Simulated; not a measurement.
# Cu4O12V4, PBE +U: a self-consistent calculation at fixed positions

Program: an electronic-structure code (development build), plane waves with its own PAW datasets. The cell matches entry 1530636 of the Crystallography Open Database, at 0.969 times its volume per atom.

## Input

Lengths are in Å, energies in eV and positions fractional. Keys for the starting density, mixing and convergence are left out.

```yaml
crystal:
  lattice:
    - [4.91339578, 2.83674895, 9.29019649]
    - [-2.45669789, 1.41837448, 4.64509825]
    - [0.0, -2.83674895, 4.64509825]
  atoms:
    - { symbol: Cu, position: [0.070915, 0.14183, 0.14183] }
    - { symbol: Cu, position: [0.570915, 0.14183, 0.14183] }
    - { symbol: Cu, position: [0.429085, 0.85817, 0.85817] }
    - { symbol: Cu, position: [0.929085, 0.85817, 0.85817] }
    - { symbol: O, position: [0.223475, 0.71405, 0.0685] }
    - { symbol: O, position: [0.723475, 0.71405, 0.0685] }
    - { symbol: O, position: [0.03425, 0.44695, 0.71405] }
    - { symbol: O, position: [0.53425, 0.44695, 0.71405] }
    - { symbol: O, position: [0.357025, 0.0685, 0.44695] }
    - { symbol: O, position: [0.857025, 0.0685, 0.44695] }
    - { symbol: O, position: [0.276525, 0.28595, 0.9315] }
    - { symbol: O, position: [0.776525, 0.28595, 0.9315] }
    - { symbol: O, position: [0.46575, 0.55305, 0.28595] }
    - { symbol: O, position: [0.96575, 0.55305, 0.28595] }
    - { symbol: O, position: [0.142975, 0.9315, 0.55305] }
    - { symbol: O, position: [0.642975, 0.9315, 0.55305] }
    - { symbol: V, position: [0.177355, 0.35471, 0.35471] }
    - { symbol: V, position: [0.677355, 0.35471, 0.35471] }
    - { symbol: V, position: [0.322645, 0.64529, 0.64529] }
    - { symbol: V, position: [0.822645, 0.64529, 0.64529] }
kpoints:
  mp_grid: { grid: [3, 5, 5], shift: [0.0, 0.5, 0.5] }
magnetization:
  spin_polarized: true
scf:
  occupations: { method: fermi_dirac, width: 0.1031 }
hamiltonian:
  pseudopotentials: { kind: paw }
  xc: pbe
  hubbard:
    projectors: all-electron-ortho-atomic
    sites: [{ species: Cu, l: d, u_eff: 6.99 }]
basis:
  ecutwfc: 420
```

## Result

- Free energy: -44959.3847 eV per cell, -2247.9692 eV per atom (its zero depends on the PAW datasets)
- Energy extrapolated to zero smearing: -44959.3820 eV per cell
- Valence electrons: 200
- k-points at the start of the run: 38
- Spin: collinear, with every site's spin moment under 0.01 μB

Electrons near each atom are the smooth valence density's integral over a sphere (radii in Å: Cu 1.40, O 0.95, V 1.40). The spheres may overlap, only waves up to 11 Å⁻¹ are summed, and the values aren't ionic charges.

| Atom | Electrons |
|---|---|
| Cu 1 | 18.85 |
| Cu 2 | 18.85 |
| Cu 3 | 18.85 |
| Cu 4 | 18.85 |
| O 5 | 5.74 |
| O 6 | 5.74 |
| O 7 | 5.74 |
| O 8 | 5.74 |
| O 9 | 5.74 |
| O 10 | 5.74 |
| O 11 | 5.74 |
| O 12 | 5.74 |
| O 13 | 5.74 |
| O 14 | 5.74 |
| O 15 | 5.74 |
| O 16 | 5.74 |
| V 17 | 14.02 |
| V 18 | 14.02 |
| V 19 | 14.02 |
| V 20 | 14.02 |

Long-wave Fourier components of the smooth valence density, as its integral over the cell times exp(-iG·r), in electrons:

| h k l | d, Å | Re | Im |
|---|---|---|---|
| 2 1 1 | 4.645 | -13.7 | 0.00 |
| 0 1 0 | 4.070 | 11.7 | 0.00 |
| 2 0 0 | 4.070 | 11.7 | 0.00 |
| 0 0 1 | 4.070 | 11.7 | 0.00 |
| 0 1 1 | 3.631 | -27.5 | 0.00 |
| 2 0 1 | 3.631 | -27.5 | 0.00 |
| 2 1 0 | 3.631 | -27.5 | 0.00 |
| 2 2 1 | 2.696 | -73.9 | 0.00 |
| 4 1 1 | 2.696 | -73.9 | 0.00 |
| 2 1 2 | 2.696 | -73.9 | 0.00 |
| 2 -1 0 | 2.457 | 58.8 | 0.00 |
| 0 1 -1 | 2.457 | 58.8 | 0.00 |
| 2 0 -1 | 2.457 | 58.8 | 0.00 |
| 2 2 2 | 2.332 | -6.17 | 0.00 |

This state isn't known to be the ground state.
